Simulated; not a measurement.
# O2Ho2Se, a composed functional: a self-consistent calculation at fixed positions

Program: an electronic-structure code (development build), plane waves with its own PAW datasets. The cell matches entry 2310836 of the Crystallography Open Database, at 1.004 times its volume per atom.

## Input

Lengths are in Å, energies in eV and positions fractional. Keys for the starting density, mixing and convergence are left out.

```yaml
crystal:
  lattice:
    - [3.812416, 0.0, 0.0]
    - [-1.906208, 3.30165, 0.0]
    - [0.0, 0.0, 6.775625]
  atoms:
    - { symbol: O, position: [0.3333, 0.6667, 0.62] }
    - { symbol: O, position: [0.6667, 0.3333, 0.38] }
    - { symbol: Ho, position: [0.3333, 0.6667, 0.29] }
    - { symbol: Ho, position: [0.6667, 0.3333, 0.71] }
    - { symbol: Se, position: [0.0, 0.0, 0.0] }
kpoints:
  mp_grid: { grid: [5, 5, 3], shift: [0.0, 0.0, 0.5] }
magnetization:
  spin_polarized: false
scf:
  occupations: { method: fermi_dirac, width: 0.0211 }
  lower_state_search: standard
hamiltonian:
  pseudopotentials: { kind: paw }
  xc: { exchange: r2scan, correlation: pbe }
basis:
  ecutwfc: 500
```

## Result

- Free energy: -29277.3173 eV per cell, -5855.4635 eV per atom (its zero depends on the PAW datasets)
- Energy extrapolated to zero smearing: -29277.2849 eV per cell
- Valence electrons: 70
- k-points at the start of the run: 24
- Spin: not polarised

Electrons near each atom are the smooth valence density's integral over a sphere (radii in Å: O 0.95, Ho 1.40, Se 1.40). The spheres may overlap, only waves up to 11 Å⁻¹ are summed, and the values aren't ionic charges.

| Atom | Electrons |
|---|---|
| O 1 | 5.76 |
| O 2 | 5.76 |
| Ho 3 | 18.93 |
| Ho 4 | 18.93 |
| Se 5 | 15.26 |

Long-wave Fourier components of the smooth valence density, as its integral over the cell times exp(-iG·r), in electrons:

| h k l | d, Å | Re | Im |
|---|---|---|---|
| 0 0 1 | 6.776 | -2.93 | 0.00 |
| 0 0 2 | 3.388 | -13.0 | 0.00 |
| 1 0 0 | 3.302 | -7.60 | 0.00 |
| 0 1 0 | 3.302 | -7.60 | 0.00 |
| 1 -1 0 | 3.302 | -7.62 | 0.00 |
| 0 1 1 | 2.968 | 34.6 | 0.00 |
| 0 1 -1 | 2.968 | 0.55 | 0.00 |
| 1 0 1 | 2.968 | 0.55 | 0.00 |
| 1 0 -1 | 2.968 | 34.6 | 0.00 |
| 1 -1 1 | 2.968 | 34.6 | 0.00 |
| 1 -1 -1 | 2.968 | 0.53 | 0.00 |
| 1 0 2 | 2.365 | 21.5 | 0.00 |
| 1 0 -2 | 2.365 | 15.8 | 0.00 |
| 0 1 2 | 2.365 | 15.8 | 0.00 |

This state isn't known to be the ground state.
